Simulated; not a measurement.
# Cu2Ga2S4, r2SCAN +U: a self-consistent calculation at fixed positions

Program: an electronic-structure code (development build), plane waves with its own PAW datasets. The cell is strained, with displaced atoms. It was generated, and needn't be a real material. It carries a charge of -2 e.

## Input

Lengths are in Å, energies in eV and positions fractional. Keys for the starting density, mixing and convergence are left out.

```yaml
crystal:
  lattice:
    - [0.013785, 5.299798, 0.049654]
    - [5.510682, 0.013785, 0.15975]
    - [2.605797, 2.608167, -5.067663]
  atoms:
    - { symbol: Cu, position: [0.026268, 0.958539, 0.033981], spin: 1.0 }
    - { symbol: Cu, position: [0.763383, 0.216766, 0.486588], spin: 1.0 }
    - { symbol: Ga, position: [0.50083, 0.538612, 0.968968] }
    - { symbol: Ga, position: [0.260931, 0.736513, 0.51435] }
    - { symbol: S, position: [0.380272, 0.417313, 0.744644] }
    - { symbol: S, position: [0.618669, 0.127375, 0.260843] }
    - { symbol: S, position: [0.837215, 0.804523, 0.78138] }
    - { symbol: S, position: [0.109061, 0.609712, 0.304795] }
kpoints:
  mp_grid: { grid: [4, 4, 4], shift: [0.0, 0.5, 0.5] }
magnetization:
  spin_polarized: true
scf:
  occupations: { method: fermi_dirac, width: 0.026 }
hamiltonian:
  pseudopotentials: { kind: paw }
  xc: r2scan
  hubbard:
    projectors: all-electron-ortho-atomic
    sites: [{ species: Cu, l: d, u_eff: 4.82 }]
total_charge: -2
basis:
  ecutwfc: 500
```

## Result

- Free energy: -24448.2890 eV per cell, -3056.0361 eV per atom (its zero depends on the PAW datasets)
- Energy extrapolated to zero smearing: -24448.2845 eV per cell
- Valence electrons: 90
- k-points at the start of the run: 32
- Spin: collinear
- Total spin moment of the cell: about 0.3 μB

Electrons near each atom are the smooth valence density's integral over a sphere (radii in Å: Cu 1.40, Ga 1.40, S 1.32). The spheres may overlap, only waves up to 11 Å⁻¹ are summed, and the values aren't ionic charges. The spin moments are the program's own, from other spheres that don't overlap.

| Atom | Electrons | Spin moment, μB |
|---|---|---|
| Cu 1 | 18.65 | 0.01 |
| Cu 2 | 18.90 | 0.01 |
| Ga 3 | 13.05 | 0.02 |
| Ga 4 | 12.91 | 0.03 |
| S 5 | 5.84 | 0.01 |
| S 6 | 5.67 | 0.02 |
| S 7 | 5.90 | 0.01 |
| S 8 | 5.75 | 0.03 |

Long-wave Fourier components of the smooth valence density, as the integral over the cell of the density times exp(-iG·r), in electrons:

| h k l | d, Å | Re | Im |
|---|---|---|---|
| 0 0 1 | 5.165 | -1.61 | -1.75 |
| 0 1 0 | 4.981 | 5.70 | 3.06 |
| 1 0 0 | 4.751 | 5.68 | 4.18 |
| 0 1 1 | 4.742 | -0.09 | 4.52 |
| 1 0 1 | 4.680 | 6.05 | -13.8 |
| 1 1 1 | 3.825 | 0.80 | -6.47 |
| 1 -1 0 | 3.809 | -1.15 | 1.80 |
| 1 1 0 | 3.157 | 46.5 | 11.8 |
| 1 -1 1 | 3.107 | 45.1 | 0.56 |
| 1 -1 -1 | 3.026 | 48.0 | -19.2 |
| 0 1 -1 | 3.000 | 6.92 | 17.6 |
| 1 1 2 | 2.997 | 44.3 | -11.0 |
| 1 0 -1 | 2.912 | 3.06 | -1.31 |
| 1 0 2 | 2.863 | 1.09 | -4.70 |

This state isn't known to be the ground state.
